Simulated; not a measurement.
# NdB6, PBE: a self-consistent calculation at fixed positions

Program: an electronic-structure code (development build), plane waves with its own PAW datasets. The cell is strained, with displaced atoms. It was generated, and needn't be a real material.

## Input

Lengths are in Å, energies in eV and positions fractional. Keys for the starting density, mixing and convergence are left out.

```yaml
crystal:
  lattice:
    - [4.174847, 0.034087, -0.110581]
    - [0.034087, 4.070885, 0.124222]
    - [-0.110581, 0.124222, 4.026321]
  atoms:
    - { symbol: Nd, position: [0.993079, 0.956734, 0.008125] }
    - { symbol: B, position: [0.480206, 0.539499, 0.19282] }
    - { symbol: B, position: [0.469833, 0.528021, 0.789348] }
    - { symbol: B, position: [0.252994, 0.524188, 0.51815] }
    - { symbol: B, position: [0.773933, 0.551005, 0.500091] }
    - { symbol: B, position: [0.46175, 0.250886, 0.492778] }
    - { symbol: B, position: [0.482801, 0.83248, 0.492082] }
kpoints:
  mp_grid: { grid: [4, 5, 5], shift: [0.5, 0.0, 0.5] }
magnetization:
  spin_polarized: false
scf:
  occupations: { method: fermi_dirac }
  lower_state_search: "off"
hamiltonian:
  pseudopotentials: { kind: paw }
  xc: pbe
basis:
  ecutwfc: 420
```

## Result

- Free energy: -8264.9633 eV per cell, -1180.7090 eV per atom (its zero depends on the PAW datasets)
- Energy extrapolated to zero smearing: -8264.6826 eV per cell
- Valence electrons: 32
- k-points at the start of the run: 50
- Spin: not polarised

Electrons near each atom are the smooth valence density's integral over a sphere (radii in Å: Nd 1.40, B 1.15). The spheres may overlap, only waves up to 11 Å⁻¹ are summed, and the values aren't ionic charges.

| Atom | Electrons |
|---|---|
| Nd 1 | 11.56 |
| B 2 | 3.87 |
| B 3 | 4.16 |
| B 4 | 4.43 |
| B 5 | 3.47 |
| B 6 | 4.02 |
| B 7 | 3.87 |

Long-wave Fourier components of the smooth valence density, as the integral over the cell of the density times exp(-iG·r), in electrons:

| h k l | d, Å | Re | Im |
|---|---|---|---|
| 1 0 0 | 4.170 | 1.21 | -1.03 |
| 0 1 0 | 4.065 | 1.67 | 3.98 |
| 0 0 1 | 4.016 | 1.98 | -0.34 |
| 1 0 -1 | 2.975 | 8.03 | 0.98 |
| 0 1 1 | 2.950 | 7.55 | 0.87 |
| 1 1 0 | 2.939 | 7.64 | 2.16 |
| 1 -1 0 | 2.883 | 8.22 | -0.59 |
| 1 0 1 | 2.817 | 7.88 | 0.46 |
| 0 1 -1 | 2.772 | 6.61 | 1.94 |
| 1 -1 -1 | 2.439 | 5.78 | -0.59 |
| 1 1 1 | 2.379 | 5.62 | 1.04 |
| 1 1 -1 | 2.365 | 5.93 | 1.23 |
| 1 -1 1 | 2.256 | 4.44 | -0.87 |
| 2 0 0 | 2.085 | 4.63 | 1.53 |

This state isn't known to be the ground state. Spin polarisation was switched off, and a magnetic state may lie much lower.
